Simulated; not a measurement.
# MnNbF6, r2SCAN: a self-consistent calculation at fixed positions

Program: an electronic-structure code (development build), plane waves with its own PAW datasets. The cell is strained, with displaced atoms. It was generated, and needn't be a real material.

## Input

Lengths are in Å, energies in eV and positions fractional. Keys for the starting density, mixing and convergence are left out.

```yaml
crystal:
  lattice:
    - [5.4939, 0.151545, -0.057075]
    - [-2.615708, 4.812816, -0.063103]
    - [-0.138366, -3.353371, 4.781447]
  atoms:
    - { symbol: Mn, position: [0.523648, 0.047759, 0.482556] }
    - { symbol: Nb, position: [0.997622, 0.995516, 0.978015] }
    - { symbol: F, position: [0.394624, 0.510447, 0.248058] }
    - { symbol: F, position: [0.774605, 0.060039, 0.210533] }
    - { symbol: F, position: [0.136916, 0.893601, 0.219545] }
    - { symbol: F, position: [0.682795, 0.48973, 0.706159] }
    - { symbol: F, position: [0.208024, 0.87253, 0.735921] }
    - { symbol: F, position: [0.851622, 0.066516, 0.735032] }
kpoints:
  mp_grid: { grid: [4, 5, 4], shift: [0.5, 0.0, 0.5] }
magnetization:
  spin_polarized: false
scf:
  occupations: { method: fermi_dirac }
  lower_state_search: "off"
hamiltonian:
  pseudopotentials: { kind: paw }
  xc: r2scan
basis:
  ecutwfc: 500
```

## Result

- Free energy: -13328.6611 eV per cell, -1666.0826 eV per atom (its zero depends on the PAW datasets)
- Energy extrapolated to zero smearing: -13328.6064 eV per cell
- Valence electrons: 70
- k-points at the start of the run: 40
- Spin: not polarised

Electrons near each atom are the smooth valence density's integral over a sphere (radii in Å: Mn 1.40, Nb 1.40, F 0.96). The spheres may overlap, only waves up to 11 Å⁻¹ are summed, and the values aren't ionic charges.

| Atom | Electrons |
|---|---|
| Mn 1 | 14.53 |
| Nb 2 | 11.87 |
| F 3 | 6.69 |
| F 4 | 6.78 |
| F 5 | 6.76 |
| F 6 | 6.82 |
| F 7 | 6.75 |
| F 8 | 6.78 |

Long-wave Fourier components of the smooth valence density, as the integral over the cell of the density times exp(-iG·r), in electrons:

| h k l | d, Å | Re | Im |
|---|---|---|---|
| 0 0 1 | 4.717 | -3.30 | -0.14 |
| 0 1 -1 | 4.669 | 0.43 | 4.22 |
| 1 0 0 | 4.576 | -0.22 | 4.21 |
| 1 -1 0 | 4.439 | 0.83 | -3.13 |
| 1 0 -1 | 4.097 | 28.0 | -7.90 |
| 0 1 0 | 3.948 | 27.5 | 0.28 |
| 1 -1 1 | 3.904 | 27.4 | 2.57 |
| 0 1 -2 | 2.917 | 7.71 | -7.17 |
| 1 1 -1 | 2.867 | 4.04 | -3.20 |
| 1 -1 -1 | 2.820 | 8.02 | 3.90 |
| 1 0 1 | 2.819 | 11.1 | 2.23 |
| 2 -1 0 | 2.744 | 1.22 | -0.01 |
| 1 -2 1 | 2.735 | 1.44 | 6.30 |
| 1 1 -2 | 2.499 | -22.6 | 8.39 |

This state isn't known to be the ground state. Spin polarisation was switched off, and a magnetic state may lie much lower.
